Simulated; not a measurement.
# LiOs7, PBE: a self-consistent calculation at fixed positions

Program: an electronic-structure code (development build), plane waves with its own PAW datasets. The cell is a known structure type with other elements put in, then strained and with its atoms displaced. It was generated, and needn't be a real material.

## Input

Lengths are in Å, energies in eV and positions fractional. Keys for the starting density, mixing and convergence are left out.

```yaml
crystal:
  lattice:
    - [-0.001161, 3.72742, 3.743202]
    - [3.755386, -0.023868, 3.765909]
    - [3.747964, 3.742705, -0.016446]
  atoms:
    - { symbol: Li, position: [0.465407, 0.498062, 0.555987] }
    - { symbol: Os, position: [0.983756, 0.930057, 0.021525] }
    - { symbol: Os, position: [0.475709, 0.053694, 0.009667] }
    - { symbol: Os, position: [0.492461, 0.004034, 0.533761] }
    - { symbol: Os, position: [0.983448, 0.487671, 0.512086] }
    - { symbol: Os, position: [0.977503, 0.517667, 0.99099] }
    - { symbol: Os, position: [0.472748, 0.502588, 0.995765] }
    - { symbol: Os, position: [0.97372, 0.967997, 0.523949] }
kpoints:
  mp_grid: { grid: [4, 4, 4], shift: [0.0, 0.5, 0.0] }
magnetization:
  spin_polarized: false
scf:
  occupations: { method: fermi_dirac }
  lower_state_search: "off"
hamiltonian:
  pseudopotentials: { kind: paw }
  xc: pbe
basis:
  ecutwfc: 420
```

## Result

- Free energy: -79891.5024 eV per cell, -9986.4378 eV per atom (its zero depends on the PAW datasets)
- Energy extrapolated to zero smearing: -79891.3933 eV per cell
- Valence electrons: 115
- k-points at the start of the run: 32
- Spin: not polarised

Electrons near each atom are the smooth valence density's integral over a sphere (radii in Å: Li 1.40, Os 1.40). The spheres may overlap, only waves up to 11 Å⁻¹ are summed, and the values aren't ionic charges.

| Atom | Electrons |
|---|---|
| Li 1 | 4.02 |
| Os 2 | 15.70 |
| Os 3 | 15.44 |
| Os 4 | 15.31 |
| Os 5 | 15.32 |
| Os 6 | 15.54 |
| Os 7 | 15.48 |
| Os 8 | 15.39 |

Long-wave Fourier components of the smooth valence density, as its integral over the cell times exp(-iG·r), in electrons:

| h k l | d, Å | Re | Im |
|---|---|---|---|
| 0 1 0 | 4.356 | 7.66 | 3.84 |
| 0 0 1 | 4.344 | 10.0 | 4.75 |
| 1 0 0 | 4.321 | 9.59 | 1.19 |
| 1 1 1 | 4.319 | 8.84 | 5.52 |
| 1 1 0 | 3.763 | -10.9 | 11.4 |
| 0 1 1 | 3.752 | -9.89 | 0.83 |
| 1 0 1 | 3.747 | -8.87 | -3.97 |
| 0 1 -1 | 2.669 | -7.19 | 1.46 |
| 1 2 1 | 2.659 | -6.73 | 2.29 |
| 1 0 -1 | 2.655 | -6.14 | -1.21 |
| 1 -1 0 | 2.654 | -5.50 | -7.58 |
| 1 1 2 | 2.648 | -5.67 | 7.63 |
| 2 1 1 | 2.641 | -5.98 | -1.44 |
| 1 2 0 | 2.276 | 1.58 | 11.8 |

This state isn't known to be the ground state.
